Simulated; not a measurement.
# As2Mg2CuO8, r2SCAN: a self-consistent calculation at fixed positions

Program: an electronic-structure code (development build), plane waves with its own PAW datasets. The cell is a known structure type with other elements put in, at an estimated volume. It was generated, and needn't be a real material.

## Input

Lengths are in Å, energies in eV and positions fractional. Keys for the starting density, mixing and convergence are left out.

```yaml
crystal:
  lattice:
    - [5.10626469, 0.0, 0.0]
    - [0.38178672, 6.70289507, 0.0]
    - [-2.00022748, -1.72215096, 4.61774943]
  atoms:
    - { symbol: As, position: [0.8647, 0.2761, 0.138] }
    - { symbol: As, position: [0.1353, 0.7239, 0.862] }
    - { symbol: Mg, position: [0.2303, 0.1857, 0.7357] }
    - { symbol: Mg, position: [0.7697, 0.8143, 0.2643] }
    - { symbol: Cu, position: [0.5, 0.5, 0.5] }
    - { symbol: O, position: [0.6336, 0.1554, 0.7986] }
    - { symbol: O, position: [0.3664, 0.8446, 0.2014] }
    - { symbol: O, position: [0.1838, 0.3332, 0.129] }
    - { symbol: O, position: [0.8162, 0.6668, 0.871] }
    - { symbol: O, position: [0.733, 0.5045, 0.2921] }
    - { symbol: O, position: [0.267, 0.4955, 0.7079] }
    - { symbol: O, position: [0.9082, 0.1212, 0.3429] }
    - { symbol: O, position: [0.0918, 0.8788, 0.6571] }
kpoints:
  mp_grid: { grid: [4, 3, 4], shift: [0.5, 0.0, 0.5] }
magnetization:
  spin_polarized: false
scf:
  occupations: { method: fermi_dirac, width: 0.1326 }
  lower_state_search: "off"
hamiltonian:
  pseudopotentials: { kind: paw }
  xc: r2scan
basis:
  ecutwfc: 500
```

## Result

- Free energy: -24764.7721 eV per cell, -1904.9825 eV per atom (its zero depends on the PAW datasets)
- Energy extrapolated to zero smearing: -24764.6835 eV per cell
- Valence electrons: 117
- k-points at the start of the run: 24
- Spin: not polarised

Electrons near each atom are the smooth valence density's integral over a sphere (radii in Å: As 1.40, Mg 1.40, Cu 1.40, O 0.95). The spheres may overlap, only waves up to 11 Å⁻¹ are summed, and the values aren't ionic charges.

| Atom | Electrons |
|---|---|
| As 1 | 16.68 |
| As 2 | 16.68 |
| Mg 3 | 9.50 |
| Mg 4 | 9.50 |
| Cu 5 | 18.87 |
| O 6 | 5.82 |
| O 7 | 5.82 |
| O 8 | 5.81 |
| O 9 | 5.81 |
| O 10 | 5.85 |
| O 11 | 5.85 |
| O 12 | 5.85 |
| O 13 | 5.85 |

Long-wave Fourier components of the smooth valence density, as its integral over the cell times exp(-iG·r), in electrons:

| h k l | d, Å | Re | Im |
|---|---|---|---|
| 0 1 0 | 6.280 | -17.2 | 0.00 |
| 1 0 0 | 4.715 | 6.35 | 0.00 |
| 0 0 1 | 4.618 | -0.62 | 0.00 |
| 0 1 -1 | 4.557 | 17.1 | 0.00 |
| 1 0 -1 | 4.191 | -7.35 | 0.00 |
| 1 1 -1 | 3.958 | 8.19 | 0.00 |
| 1 -1 0 | 3.932 | 11.3 | 0.00 |
| 1 1 0 | 3.628 | 19.3 | 0.00 |
| 0 1 1 | 3.222 | 3.66 | 0.00 |
| 0 2 -1 | 3.160 | -54.1 | 0.00 |
| 1 -1 -1 | 3.151 | -44.9 | 0.00 |
| 0 2 0 | 3.140 | -12.6 | 0.00 |
| 1 2 -1 | 2.869 | 18.5 | 0.00 |
| 1 -1 1 | 2.858 | -9.65 | 0.00 |

This state isn't known to be the ground state.
